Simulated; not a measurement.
# PdIrO2, a composed functional: a self-consistent calculation at fixed positions

Program: an electronic-structure code (development build), plane waves with its own PAW datasets. The cell is a known structure type with other elements put in, at an estimated volume. It was generated, and needn't be a real material.

## Input

Lengths are in Å, energies in eV and positions fractional. Keys for the starting density, mixing and convergence are left out.

```yaml
crystal:
  lattice:
    - [1.441476, 2.496708, 0.0]
    - [-1.441476, 2.496708, 0.0]
    - [0.0, -1.664472, 6.039506]
  atoms:
    - { symbol: Pd, position: [0.0, 0.0, 0.0], spin: 1.0 }
    - { symbol: Ir, position: [0.5, 0.5, 0.5], spin: 1.0 }
    - { symbol: O, position: [0.11215, 0.11215, 0.33645], spin: 0.0 }
    - { symbol: O, position: [0.88785, 0.88785, 0.66355], spin: 0.0 }
kpoints:
  mp_grid: { grid: [4, 4, 2], shift: [0, 0, 0] }
magnetization:
  spin_polarized: true
scf:
  occupations: { method: fermi_dirac }
hamiltonian:
  pseudopotentials: { kind: paw }
  xc:
    exchange: pbe
    correlation: pbe
    exx: { coeff: 0.463, omega: 0.191 }
basis:
  ecutwfc: 420
```

## Result

The hybrid ran on the mesh above. Its free energy and density were then corrected to a 7×7×3 mesh, by adding the change that a PBE run showed between the two meshes.

- Free energy: -20046.8289 eV per cell, -5011.7072 eV per atom (its zero depends on the PAW datasets)
- Valence electrons: 47
- k-points at the start of the run: 14
- Spin: collinear
- Total spin moment of the cell: about 0.1 μB

Electrons near each atom are the smooth valence density's integral over a sphere (radii in Å: Pd 1.40, Ir 1.40, O 0.95). The spheres may overlap, only waves up to 11 Å⁻¹ are summed, and the values aren't ionic charges. The spin moments are the program's own, from other spheres that don't overlap.

| Atom | Electrons | Spin moment, μB |
|---|---|---|
| Pd 1 | 17.36 | 0.12 |
| Ir 2 | 17.35 | 0.00 |
| O 3 | 6.00 | 0.00 |
| O 4 | 6.00 | 0.00 |

Long-wave Fourier components of the smooth valence density, as its integral over the cell times exp(-iG·r), in electrons:

| h k l | d, Å | Re | Im |
|---|---|---|---|
| 0 0 1 | 6.040 | -4.39 | 0.00 |
| 0 0 2 | 3.020 | 17.6 | 0.00 |
| 0 1 0 | 2.473 | 7.47 | 0.00 |
| 1 0 0 | 2.473 | 7.47 | 0.00 |
| 1 1 -1 | 2.473 | 7.47 | 0.00 |
| 0 1 -1 | 2.407 | 18.3 | 0.00 |
| 1 0 -1 | 2.407 | 18.3 | 0.00 |
| 1 1 0 | 2.407 | 18.4 | 0.00 |
| 0 1 1 | 2.187 | 8.71 | 0.00 |
| 1 0 1 | 2.187 | 8.71 | 0.00 |
| 1 1 -2 | 2.187 | 8.71 | 0.00 |
| 0 1 -2 | 2.056 | -4.11 | 0.00 |
| 1 0 -2 | 2.056 | -4.11 | 0.00 |
| 1 1 1 | 2.056 | -4.10 | 0.00 |

This state isn't known to be the ground state.
